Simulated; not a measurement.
# Se8Cr4, PBE: a self-consistent calculation at fixed positions

Program: an electronic-structure code (development build), plane waves with its own PAW datasets. The cell is a slab in vacuum. It was generated, and needn't be a real material.

## Input

Lengths are in Å, energies in eV and positions fractional. Keys for the starting density, mixing and convergence are left out.

```yaml
crystal:
  lattice:
    - [7.69404, 0.0, 0.0]
    - [-0.099269, 8.415856, 0.0]
    - [0.0, 0.0, 20.26629325]
  atoms:
    - { symbol: Se, position: [0.030716, 0.111291, 0.43156164] }
    - { symbol: Se, position: [0.93901, 0.487527, 0.52523112] }
    - { symbol: Se, position: [0.985043, 0.801149, 0.48257013] }
    - { symbol: Se, position: [0.98766, 0.189739, 0.58058438] }
    - { symbol: Se, position: [0.635331, 0.611121, 0.41941562] }
    - { symbol: Se, position: [0.590546, 0.015536, 0.5323445] }
    - { symbol: Se, position: [0.386233, 0.291394, 0.48161501] }
    - { symbol: Se, position: [0.3054, 0.72932, 0.56188512] }
    - { symbol: Cr, position: [0.266283, 0.615406, 0.44161786] }
    - { symbol: Cr, position: [0.227379, 0.98226, 0.52454966] }
    - { symbol: Cr, position: [0.661519, 0.323363, 0.47444285] }
    - { symbol: Cr, position: [0.723849, 0.703978, 0.56015448] }
kpoints:
  mp_grid: { grid: [3, 2, 1], shift: [0.5, 0.0, 0.0] }
magnetization:
  spin_polarized: false
scf:
  occupations: { method: fermi_dirac }
  lower_state_search: "off"
hamiltonian:
  pseudopotentials: { kind: paw }
  xc: pbe
efield:
  axis: 3
  dipole_correction: true
basis:
  ecutwfc: 420
```

## Result

- Free energy: -57252.3808 eV per cell, -4771.0317 eV per atom (its zero depends on the PAW datasets)
- Energy extrapolated to zero smearing: -57251.8398 eV per cell
- Valence electrons: 184
- k-points at the start of the run: 4
- Spin: not polarised

Electrons near each atom are the smooth valence density's integral over a sphere (radii in Å: Se 1.40, Cr 1.40). The spheres may overlap, only waves up to 11 Å⁻¹ are summed, and the values aren't ionic charges.

| Atom | Electrons |
|---|---|
| Se 1 | 14.70 |
| Se 2 | 14.83 |
| Se 3 | 14.86 |
| Se 4 | 14.67 |
| Se 5 | 14.74 |
| Se 6 | 14.74 |
| Se 7 | 15.02 |
| Se 8 | 14.91 |
| Cr 9 | 12.69 |
| Cr 10 | 13.07 |
| Cr 11 | 13.14 |
| Cr 12 | 12.75 |

Long-wave Fourier components of the smooth valence density, as its integral over the cell times exp(-iG·r), in electrons:

| h k l | d, Å | Re | Im |
|---|---|---|---|
| 0 0 1 | 20.266 | -172 | 1.60 |
| 0 0 2 | 10.133 | 141 | -3.21 |
| 0 1 0 | 8.416 | -1.69 | 8.81 |
| 0 1 1 | 7.772 | -0.17 | 0.45 |
| 0 1 -1 | 7.772 | 2.51 | -16.1 |
| 1 0 0 | 7.694 | 10.9 | -1.18 |
| 1 0 1 | 7.193 | -9.44 | 5.98 |
| 1 0 -1 | 7.193 | -9.73 | -2.73 |
| 0 0 3 | 6.755 | -97.8 | 4.77 |
| 0 1 2 | 6.474 | 3.86 | -9.59 |
| 0 1 -2 | 6.474 | -3.43 | 19.7 |
| 1 0 2 | 6.128 | 6.45 | -9.65 |
| 1 0 -2 | 6.128 | 5.80 | 4.25 |
| 1 -1 0 | 5.712 | 8.32 | -8.16 |

This state isn't known to be the ground state.
